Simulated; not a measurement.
# Rh3S8P2, PBE: a self-consistent calculation at fixed positions

Program: an electronic-structure code (development build), plane waves with its own PAW datasets. The cell is a known structure type with other elements put in, at an estimated volume. It was generated, and needn't be a real material.

## Input

Lengths are in Å, energies in eV and positions fractional. Keys for the starting density, mixing and convergence are left out.

```yaml
crystal:
  lattice:
    - [6.797971, 0.0, 0.0]
    - [-3.398986, 5.887216, 0.0]
    - [0.0, 0.0, 7.19873]
  atoms:
    - { symbol: Rh, position: [0.5, 0.0, 0.0] }
    - { symbol: Rh, position: [0.0, 0.5, 0.0] }
    - { symbol: Rh, position: [0.5, 0.5, 0.0] }
    - { symbol: S, position: [0.174, 0.826, 0.177] }
    - { symbol: S, position: [0.174, 0.348, 0.177] }
    - { symbol: S, position: [0.652, 0.826, 0.177] }
    - { symbol: S, position: [0.826, 0.174, 0.823] }
    - { symbol: S, position: [0.348, 0.174, 0.823] }
    - { symbol: S, position: [0.826, 0.652, 0.823] }
    - { symbol: P, position: [0.3333, 0.6667, 0.3] }
    - { symbol: P, position: [0.6667, 0.3333, 0.7] }
    - { symbol: S, position: [0.3333, 0.6667, 0.58] }
    - { symbol: S, position: [0.6667, 0.3333, 0.42] }
kpoints:
  mp_grid: { grid: [3, 3, 3], shift: [0.0, 0.0, 0.0] }
magnetization:
  spin_polarized: false
scf:
  occupations: { method: fermi_dirac }
  lower_state_search: "off"
hamiltonian:
  pseudopotentials: { kind: paw }
  xc: pbe
basis:
  ecutwfc: 420
```

## Result

- Free energy: -27938.2162 eV per cell, -2149.0936 eV per atom (its zero depends on the PAW datasets)
- Energy extrapolated to zero smearing: -27938.0565 eV per cell
- Valence electrons: 109
- k-points at the start of the run: 10
- Spin: not polarised

Electrons near each atom are the smooth valence density's integral over a sphere (radii in Å: Rh 1.40, S 1.32, P 1.39). The spheres may overlap, only waves up to 11 Å⁻¹ are summed, and the values aren't ionic charges.

| Atom | Electrons |
|---|---|
| Rh 1 | 16.48 |
| Rh 2 | 16.48 |
| Rh 3 | 16.48 |
| S 4 | 5.61 |
| S 5 | 5.61 |
| S 6 | 5.61 |
| S 7 | 5.61 |
| S 8 | 5.61 |
| S 9 | 5.61 |
| P 10 | 5.59 |
| P 11 | 5.59 |
| S 12 | 5.34 |
| S 13 | 5.34 |

Long-wave Fourier components of the smooth valence density, as its integral over the cell times exp(-iG·r), in electrons:

| h k l | d, Å | Re | Im |
|---|---|---|---|
| 0 0 1 | 7.199 | 48.3 | 0.00 |
| 1 -1 0 | 5.887 | -20.2 | 0.00 |
| 0 1 0 | 5.887 | -20.2 | 0.00 |
| 1 0 0 | 5.887 | -20.2 | 0.00 |
| 1 -1 1 | 4.557 | 0.70 | 0.00 |
| 1 -1 -1 | 4.557 | -16.5 | 0.00 |
| 0 1 1 | 4.557 | 0.70 | 0.00 |
| 0 1 -1 | 4.557 | -16.5 | 0.00 |
| 1 0 1 | 4.557 | -16.5 | 0.00 |
| 1 0 -1 | 4.557 | 0.70 | 0.00 |
| 0 0 2 | 3.599 | 24.4 | 0.00 |
| 1 -2 0 | 3.399 | -7.47 | 0.00 |
| 2 -1 0 | 3.399 | -7.47 | 0.00 |
| 1 1 0 | 3.399 | -7.47 | 0.00 |

This state isn't known to be the ground state.
